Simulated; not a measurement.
# NiI2, PBE: a self-consistent calculation at fixed positions

Program: an electronic-structure code (development build), plane waves with its own PAW datasets. The cell is a known structure type with other elements put in, then strained and with its atoms displaced. It was generated, and needn't be a real material.

## Input

Lengths are in Å, energies in eV and positions fractional. Keys for the starting density, mixing and convergence are left out.

```yaml
crystal:
  lattice:
    - [2.030616, 3.429075, 0.000383]
    - [-2.013092, 3.418957, -0.002582]
    - [0.004908, -0.002101, 6.607165]
  atoms:
    - { symbol: Ni, position: [0.033426, 0.993126, 0.029934] }
    - { symbol: I, position: [0.404219, 0.332221, 0.274677] }
    - { symbol: I, position: [0.811493, 0.638439, 0.711729] }
kpoints:
  mp_grid: { grid: [5, 5, 3], shift: [0.0, 0.5, 0.5] }
magnetization:
  spin_polarized: false
scf:
  occupations: { method: fermi_dirac }
  lower_state_search: "off"
hamiltonian:
  pseudopotentials: { kind: paw }
  xc: pbe
basis:
  ecutwfc: 420
```

## Result

- Free energy: -20864.8495 eV per cell, -6954.9498 eV per atom (its zero depends on the PAW datasets)
- Energy extrapolated to zero smearing: -20864.7564 eV per cell
- Valence electrons: 52
- k-points at the start of the run: 38
- Spin: not polarised

Electrons near each atom are the smooth valence density's integral over a sphere (radii in Å: Ni 1.38, I 1.40). The spheres may overlap, only waves up to 11 Å⁻¹ are summed, and the values aren't ionic charges.

| Atom | Electrons |
|---|---|
| Ni 1 | 17.01 |
| I 2 | 15.00 |
| I 3 | 14.98 |

Long-wave Fourier components of the smooth valence density, as its integral over the cell times exp(-iG·r), in electrons:

| h k l | d, Å | Re | Im |
|---|---|---|---|
| 0 0 1 | 6.607 | 10.6 | -3.34 |
| 1 0 0 | 3.490 | 9.04 | 1.08 |
| 0 1 0 | 3.474 | 1.53 | -0.56 |
| 1 1 0 | 3.424 | 2.54 | 5.32 |
| 0 0 2 | 3.304 | -6.96 | -6.98 |
| 1 0 1 | 3.087 | -2.01 | 5.51 |
| 1 0 -1 | 3.084 | 29.1 | -13.8 |
| 0 1 -1 | 3.077 | 32.2 | 4.10 |
| 0 1 1 | 3.073 | -0.58 | -3.93 |
| 1 1 -1 | 3.041 | 2.97 | 8.10 |
| 1 1 1 | 3.039 | 28.3 | -14.1 |
| 1 0 2 | 2.400 | 18.5 | -12.3 |
| 1 0 -2 | 2.398 | 10.6 | 3.21 |
| 0 1 -2 | 2.396 | 14.3 | 4.93 |

This state isn't known to be the ground state.
